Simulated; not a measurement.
# C4K2Cu2, PBE: a self-consistent calculation at fixed positions

Program: an electronic-structure code (development build), plane waves with its own PAW datasets. The cell is a slab in vacuum. It was generated, and needn't be a real material.

## Input

Lengths are in Å, energies in eV and positions fractional. Keys for the starting density, mixing and convergence are left out.

```yaml
crystal:
  lattice:
    - [7.586249, 0.0, 0.0]
    - [-0.002382, -5.137522, 0.0]
    - [0.0, 0.0, 13.875557]
  atoms:
    - { symbol: C, position: [0.489627, 0.474594, 0.152163] }
    - { symbol: C, position: [0.987878, 0.059035, 0.281477] }
    - { symbol: C, position: [0.493015, 0.488801, 0.065207] }
    - { symbol: C, position: [0.987443, 0.822629, 0.284064] }
    - { symbol: K, position: [0.247031, 0.985692, 0.107451] }
    - { symbol: K, position: [0.745712, 0.981875, 0.107788] }
    - { symbol: Cu, position: [0.982325, 0.442272, 0.2855] }
    - { symbol: Cu, position: [0.485183, 0.443537, 0.282762] }
kpoints:
  mp_grid: { grid: [3, 4, 1], shift: [0.0, 0.0, 0.0] }
magnetization:
  spin_polarized: false
scf:
  occupations: { method: fermi_dirac, width: 0.0139 }
  lower_state_search: "off"
hamiltonian:
  pseudopotentials: { kind: paw }
  xc: pbe
basis:
  ecutwfc: 420
```

## Result

- Free energy: -17323.2419 eV per cell, -2165.4052 eV per atom (its zero depends on the PAW datasets)
- Energy extrapolated to zero smearing: -17323.2419 eV per cell
- Valence electrons: 72
- k-points at the start of the run: 7
- Spin: not polarised

Electrons near each atom are the smooth valence density's integral over a sphere (radii in Å: C 1.06, K 1.40, Cu 1.40). The spheres may overlap, only waves up to 11 Å⁻¹ are summed, and the values aren't ionic charges.

| Atom | Electrons |
|---|---|
| C 1 | 4.42 |
| C 2 | 4.30 |
| C 3 | 4.21 |
| C 4 | 4.29 |
| K 5 | 7.79 |
| K 6 | 7.79 |
| Cu 7 | 18.60 |
| Cu 8 | 18.37 |

Long-wave Fourier components of the smooth valence density, as its integral over the cell times exp(-iG·r), in electrons:

| h k l | d, Å | Re | Im |
|---|---|---|---|
| 0 0 1 | 13.876 | 9.68 | -59.9 |
| 1 0 0 | 7.586 | -0.13 | 0.51 |
| 0 0 2 | 6.938 | -34.9 | -3.50 |
| 1 0 1 | 6.656 | -7.17 | -3.35 |
| 1 0 -1 | 6.656 | -8.44 | 2.28 |
| 0 1 0 | 5.138 | -20.4 | -9.50 |
| 1 0 2 | 5.120 | -8.21 | 8.37 |
| 1 0 -2 | 5.120 | -6.76 | -9.99 |
| 0 1 1 | 4.818 | 1.56 | 24.5 |
| 0 1 -1 | 4.818 | 20.5 | -19.3 |
| 0 0 3 | 4.625 | 15.7 | 16.4 |
| 1 -1 0 | 4.255 | 10.8 | -1.84 |
| 1 1 0 | 4.253 | 10.4 | 2.61 |
| 0 1 2 | 4.129 | 30.0 | -8.79 |

This state isn't known to be the ground state.
